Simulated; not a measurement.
# LaBi2O4I, r2SCAN: a self-consistent calculation at fixed positions

Program: an electronic-structure code (development build), plane waves with its own PAW datasets. The cell is strained, with displaced atoms. It was generated, and needn't be a real material.

## Input

Lengths are in Å, energies in eV and positions fractional. Keys for the starting density, mixing and convergence are left out.

```yaml
crystal:
  lattice:
    - [3.921743, 0.009132, 0.041448]
    - [0.009132, 3.786441, -0.007433]
    - [0.10003, -0.017939, 9.379537]
  atoms:
    - { symbol: La, position: [0.961508, 0.986858, 0.998354] }
    - { symbol: Bi, position: [0.486467, 0.497257, 0.730018] }
    - { symbol: Bi, position: [0.513313, 0.510914, 0.265217] }
    - { symbol: O, position: [0.507745, 0.993191, 0.844279] }
    - { symbol: O, position: [0.994305, 0.505739, 0.846491] }
    - { symbol: O, position: [0.513733, 0.96153, 0.152323] }
    - { symbol: O, position: [0.977388, 0.506909, 0.150293] }
    - { symbol: I, position: [0.009622, 0.996023, 0.50797] }
kpoints:
  mp_grid: { grid: [5, 5, 2], shift: [0.5, 0.0, 0.5] }
magnetization:
  spin_polarized: false
scf:
  occupations: { method: methfessel_paxton, width: 0.1351 }
  lower_state_search: "off"
hamiltonian:
  pseudopotentials: { kind: paw }
  xc: r2scan
basis:
  ecutwfc: 500
```

## Result

- Free energy: -40893.8171 eV per cell, -5111.7271 eV per atom (its zero depends on the PAW datasets)
- Energy extrapolated to zero smearing: -40893.8171 eV per cell
- Valence electrons: 82
- k-points at the start of the run: 25
- Spin: not polarised

Electrons near each atom are the smooth valence density's integral over a sphere (radii in Å: La 1.40, Bi 1.40, O 0.95, I 1.40). The spheres may overlap, only waves up to 11 Å⁻¹ are summed, and the values aren't ionic charges.

| Atom | Electrons |
|---|---|
| La 1 | 8.46 |
| Bi 2 | 12.79 |
| Bi 3 | 12.90 |
| O 4 | 5.79 |
| O 5 | 5.77 |
| O 6 | 5.83 |
| O 7 | 5.79 |
| I 8 | 15.18 |

Long-wave Fourier components of the smooth valence density, as the integral over the cell of the density times exp(-iG·r), in electrons:

| h k l | d, Å | Re | Im |
|---|---|---|---|
| 0 0 1 | 9.378 | 4.14 | 1.01 |
| 0 0 2 | 4.689 | -8.56 | -1.99 |
| 1 0 0 | 3.921 | -1.50 | 2.25 |
| 0 1 0 | 3.786 | -1.53 | 3.08 |
| 1 0 1 | 3.645 | -2.00 | 3.65 |
| 1 0 -1 | 3.591 | -6.22 | 2.22 |
| 0 1 -1 | 3.516 | -5.84 | 0.40 |
| 0 1 1 | 3.506 | -2.76 | 1.91 |
| 0 0 3 | 3.126 | -18.7 | 1.39 |
| 1 0 2 | 3.040 | 30.2 | -0.52 |
| 1 0 -2 | 2.977 | 29.0 | 0.34 |
| 0 1 -2 | 2.952 | 28.0 | 0.03 |
| 0 1 2 | 2.940 | 29.4 | -0.68 |
| 1 1 0 | 2.730 | 9.51 | -0.61 |

This state isn't known to be the ground state.
